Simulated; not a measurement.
# OC, r2SCAN: a self-consistent calculation at fixed positions

Program: an electronic-structure code (development build), plane waves with its own PAW datasets. The system is an isolated atom, molecule or cluster in a periodic box.

## Input

Lengths are in Å, energies in eV and positions fractional. Keys for the starting density, mixing and convergence are left out.

```yaml
crystal:
  lattice:
    - [9.64001, 0.0, 0.0]
    - [0.0, 11.94501, 0.0]
    - [0.0, 0.0, 10.572432]
  atoms:
    - { symbol: O, position: [0.261855, 0.282294, 0.277422] }
    - { symbol: C, position: [0.270821, 0.163584, 0.318189] }
kpoints:
  mp_grid: { grid: [1, 1, 1], shift: [0.0, 0.0, 0.0] }
magnetization:
  spin_polarized: false
scf:
  occupations: { method: fermi_dirac }
  lower_state_search: "off"
hamiltonian:
  pseudopotentials: { kind: paw }
  xc: r2scan
basis:
  ecutwfc: 500
```

## Result

- Free energy: -814.6590 eV per cell, -407.3295 eV per atom (its zero depends on the PAW datasets)
- Energy extrapolated to zero smearing: -814.6590 eV per cell
- Valence electrons: 10
- k-points at the start of the run: 1
- Spin: not polarised

Electrons near each atom are the smooth valence density's integral over a sphere (radii in Å: O 0.95, C 1.06). The spheres may overlap, only waves up to 11 Å⁻¹ are summed, and the values aren't ionic charges.

| Atom | Electrons |
|---|---|
| O 1 | 5.46 |
| C 2 | 3.28 |

Long-wave Fourier components of the smooth valence density, as its integral over the cell times exp(-iG·r), in electrons:

| h k l | d, Å | Re | Im |
|---|---|---|---|
| 0 1 0 | 11.945 | 0.69 | -9.02 |
| 0 0 1 | 10.572 | -2.54 | -9.20 |
| 1 0 0 | 9.640 | -0.91 | -9.49 |
| 0 1 1 | 7.917 | -8.89 | 1.73 |
| 0 1 -1 | 7.917 | 7.76 | 2.69 |
| 1 1 0 | 7.502 | -8.72 | 0.19 |
| 1 -1 0 | 7.502 | 8.42 | -1.42 |
| 1 0 1 | 7.123 | -8.48 | 3.23 |
| 1 0 -1 | 7.123 | 9.00 | 1.57 |
| 1 1 1 | 6.118 | 2.48 | 8.35 |
| 1 1 -1 | 6.118 | 1.85 | -7.75 |
| 1 -1 1 | 6.118 | -3.16 | -7.06 |
| 1 -1 -1 | 6.118 | -0.85 | 8.55 |
| 0 2 0 | 5.973 | -6.60 | -0.61 |

This state isn't known to be the ground state.
